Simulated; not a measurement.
# Tb2Cu2Sb4, PBEsol: a self-consistent calculation at fixed positions

Program: an electronic-structure code (development build), plane waves with its own PAW datasets. The cell is strained, with displaced atoms. It was generated, and needn't be a real material.

## Input

Lengths are in Å, energies in eV and positions fractional. Keys for the starting density, mixing and convergence are left out.

```yaml
crystal:
  lattice:
    - [4.275463, 0.002518, 0.004045]
    - [0.002518, 4.264239, 0.005557]
    - [0.009397, 0.012909, 9.907786]
  atoms:
    - { symbol: Tb, position: [0.279968, 0.245721, 0.742412] }
    - { symbol: Tb, position: [0.736284, 0.710239, 0.266182] }
    - { symbol: Cu, position: [0.750152, 0.252142, 0.022644] }
    - { symbol: Cu, position: [0.213784, 0.723785, 0.002351] }
    - { symbol: Sb, position: [0.705524, 0.216188, 0.500258] }
    - { symbol: Sb, position: [0.262532, 0.73908, 0.523164] }
    - { symbol: Sb, position: [0.259722, 0.31591, 0.177732] }
    - { symbol: Sb, position: [0.752903, 0.7653, 0.828987] }
kpoints:
  mp_grid: { grid: [4, 4, 2], shift: [0.5, 0.5, 0.5] }
magnetization:
  spin_polarized: false
scf:
  occupations: { method: fermi_dirac }
  lower_state_search: "off"
hamiltonian:
  pseudopotentials: { kind: paw }
  xc: pbesol
basis:
  ecutwfc: 420
```

## Result

- Free energy: -58478.5866 eV per cell, -7309.8233 eV per atom (its zero depends on the PAW datasets)
- Energy extrapolated to zero smearing: -58477.7841 eV per cell
- Valence electrons: 136
- k-points at the start of the run: 16
- Spin: not polarised

Electrons near each atom are the smooth valence density's integral over a sphere (radii in Å: Tb 1.40, Cu 1.40, Sb 1.40). The spheres may overlap, only waves up to 11 Å⁻¹ are summed, and the values aren't ionic charges.

| Atom | Electrons |
|---|---|
| Tb 1 | 16.95 |
| Tb 2 | 16.98 |
| Cu 3 | 18.45 |
| Cu 4 | 18.52 |
| Sb 5 | 13.21 |
| Sb 6 | 13.21 |
| Sb 7 | 13.35 |
| Sb 8 | 13.20 |

Long-wave Fourier components of the smooth valence density, as its integral over the cell times exp(-iG·r), in electrons:

| h k l | d, Å | Re | Im |
|---|---|---|---|
| 0 0 1 | 9.908 | 18.9 | -1.02 |
| 0 0 2 | 4.954 | 12.5 | -6.56 |
| 1 0 0 | 4.276 | -4.71 | 0.23 |
| 0 1 0 | 4.264 | -8.01 | 0.44 |
| 1 0 1 | 3.928 | 19.3 | -0.64 |
| 1 0 -1 | 3.923 | -4.28 | 1.04 |
| 0 1 1 | 3.921 | -0.17 | 8.53 |
| 0 1 -1 | 3.913 | -10.8 | -8.65 |
| 0 0 3 | 3.303 | -2.56 | -2.15 |
| 1 0 2 | 3.240 | -14.1 | 1.26 |
| 0 1 2 | 3.236 | -16.2 | 4.40 |
| 1 0 -2 | 3.234 | 21.6 | -0.23 |
| 0 1 -2 | 3.228 | 22.6 | -2.49 |
| 1 1 0 | 3.021 | 5.63 | 12.7 |

This state isn't known to be the ground state.
